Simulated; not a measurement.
# La2Sn2H2, BLYP: a self-consistent calculation at fixed positions

Program: an electronic-structure code (development build), plane waves with its own PAW datasets. The cell is a known structure type with other elements put in, then strained and with its atoms displaced. It was generated, and needn't be a real material.

## Input

Lengths are in Å, energies in eV and positions fractional. Keys for the starting density, mixing and convergence are left out.

```yaml
crystal:
  lattice:
    - [-0.018045, 4.279482, 0.01007]
    - [4.350256, -0.018045, 0.014456]
    - [2.141387, 2.113501, -7.59945]
  atoms:
    - { symbol: La, position: [0.014329, 0.019058, 0.992022] }
    - { symbol: La, position: [0.760745, 0.254678, 0.502812] }
    - { symbol: Sn, position: [0.443918, 0.431725, 0.168704] }
    - { symbol: Sn, position: [0.189079, 0.673015, 0.65791] }
    - { symbol: H, position: [0.576332, 0.594538, 0.838688] }
    - { symbol: H, position: [0.334064, 0.8227, 0.332316] }
kpoints:
  mp_grid: { grid: [5, 4, 3], shift: [0.5, 0.5, 0.0] }
magnetization:
  spin_polarized: false
scf:
  occupations: { method: fermi_dirac, width: 0.0438 }
  lower_state_search: "off"
hamiltonian:
  pseudopotentials: { kind: paw }
  xc: blyp
basis:
  ecutwfc: 420
```

## Result

- Free energy: -24650.9606 eV per cell, -4108.4934 eV per atom (its zero depends on the PAW datasets)
- Energy extrapolated to zero smearing: -24650.9569 eV per cell
- Valence electrons: 52
- k-points at the start of the run: 30
- Spin: not polarised

Electrons near each atom are the smooth valence density's integral over a sphere (radii in Å: La 1.40, Sn 1.40, H 0.66). The spheres may overlap, only waves up to 11 Å⁻¹ are summed, and the values aren't ionic charges.

| Atom | Electrons |
|---|---|
| La 1 | 8.20 |
| La 2 | 8.22 |
| Sn 3 | 12.37 |
| Sn 4 | 12.39 |
| H 5 | 0.53 |
| H 6 | 0.53 |

Long-wave Fourier components of the smooth valence density, as its integral over the cell times exp(-iG·r), in electrons:

| h k l | d, Å | Re | Im |
|---|---|---|---|
| 0 0 1 | 7.612 | -0.73 | 0.15 |
| 0 1 0 | 4.190 | -8.73 | -0.90 |
| 0 1 1 | 4.175 | -7.36 | 1.84 |
| 1 0 0 | 4.125 | -0.44 | -7.99 |
| 1 0 1 | 4.115 | 2.57 | 9.19 |
| 0 0 2 | 3.806 | 1.38 | -15.9 |
| 0 1 -1 | 3.313 | 12.1 | -5.13 |
| 0 1 2 | 3.292 | 13.4 | 3.94 |
| 1 0 -1 | 3.279 | -5.07 | -11.6 |
| 1 0 2 | 3.264 | -1.36 | 12.8 |
| 1 -1 0 | 3.063 | 0.03 | 0.60 |
| 1 1 1 | 3.038 | -0.27 | -1.51 |
| 1 -1 1 | 2.843 | 14.7 | -12.5 |
| 1 -1 -1 | 2.841 | 17.1 | 11.1 |

This state isn't known to be the ground state.
